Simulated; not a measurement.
# Li4Ca2, a composed functional: a self-consistent calculation at fixed positions

Program: an electronic-structure code (development build), plane waves with its own PAW datasets. The cell matches entry 1536964 of the Crystallography Open Database, at 1.044 times its volume per atom.

## Input

Lengths are in Å, energies in eV and positions fractional. Keys for the starting density, mixing and convergence are left out.

```yaml
crystal:
  lattice:
    - [0.0, 4.492317, 4.492317]
    - [4.492317, 0.0, 4.492317]
    - [4.492317, 4.492317, 0.0]
  atoms:
    - { symbol: Li, position: [0.625, 0.625, 0.625] }
    - { symbol: Li, position: [0.125, 0.625, 0.625] }
    - { symbol: Li, position: [0.625, 0.625, 0.125] }
    - { symbol: Li, position: [0.625, 0.125, 0.625] }
    - { symbol: Ca, position: [0.0, 0.0, 0.0] }
    - { symbol: Ca, position: [0.25, 0.25, 0.25] }
kpoints:
  mp_grid: { grid: [4, 4, 4], shift: [0.0, 0.0, 0.0] }
magnetization:
  spin_polarized: false
scf:
  occupations: { method: tetrahedron }
  lower_state_search: "off"
hamiltonian:
  pseudopotentials: { kind: paw }
  xc: { exchange: r2scan, correlation: pbe }
basis:
  ecutwfc: 500
```

## Result

- Free energy: -4464.1795 eV per cell, -744.0299 eV per atom (its zero depends on the PAW datasets)
- Valence electrons: 32
- k-points at the start of the run: 8
- Spin: not polarised

Electrons near each atom are the smooth valence density's integral over a sphere (radii in Å: Li 1.40, Ca 1.40). The spheres may overlap, only waves up to 11 Å⁻¹ are summed, and the values aren't ionic charges.

| Atom | Electrons |
|---|---|
| Li 1 | 2.44 |
| Li 2 | 2.44 |
| Li 3 | 2.44 |
| Li 4 | 2.44 |
| Ca 5 | 8.25 |
| Ca 6 | 8.25 |

Long-wave Fourier components of the smooth valence density, as its integral over the cell times exp(-iG·r), in electrons:

| h k l | d, Å | Re | Im |
|---|---|---|---|
| 0 0 1 | 5.187 | 4.31 | -4.31 |
| 0 1 0 | 5.187 | 4.31 | -4.31 |
| 1 0 0 | 5.187 | 4.31 | -4.31 |
| 1 1 1 | 5.187 | 4.31 | 4.31 |
| 0 1 -1 | 3.176 | 11.5 | 0.00 |
| 1 0 -1 | 3.176 | 11.5 | 0.00 |
| 1 1 2 | 3.176 | 11.5 | 0.00 |
| 1 -1 0 | 3.176 | 11.5 | 0.00 |
| 1 2 1 | 3.176 | 11.5 | 0.00 |
| 2 1 1 | 3.176 | 11.5 | 0.00 |
| 0 1 2 | 2.709 | 7.52 | 7.52 |
| 0 2 1 | 2.709 | 7.52 | 7.52 |
| 1 0 2 | 2.709 | 7.52 | 7.52 |
| 1 1 -1 | 2.709 | 7.52 | -7.52 |

This state isn't known to be the ground state.
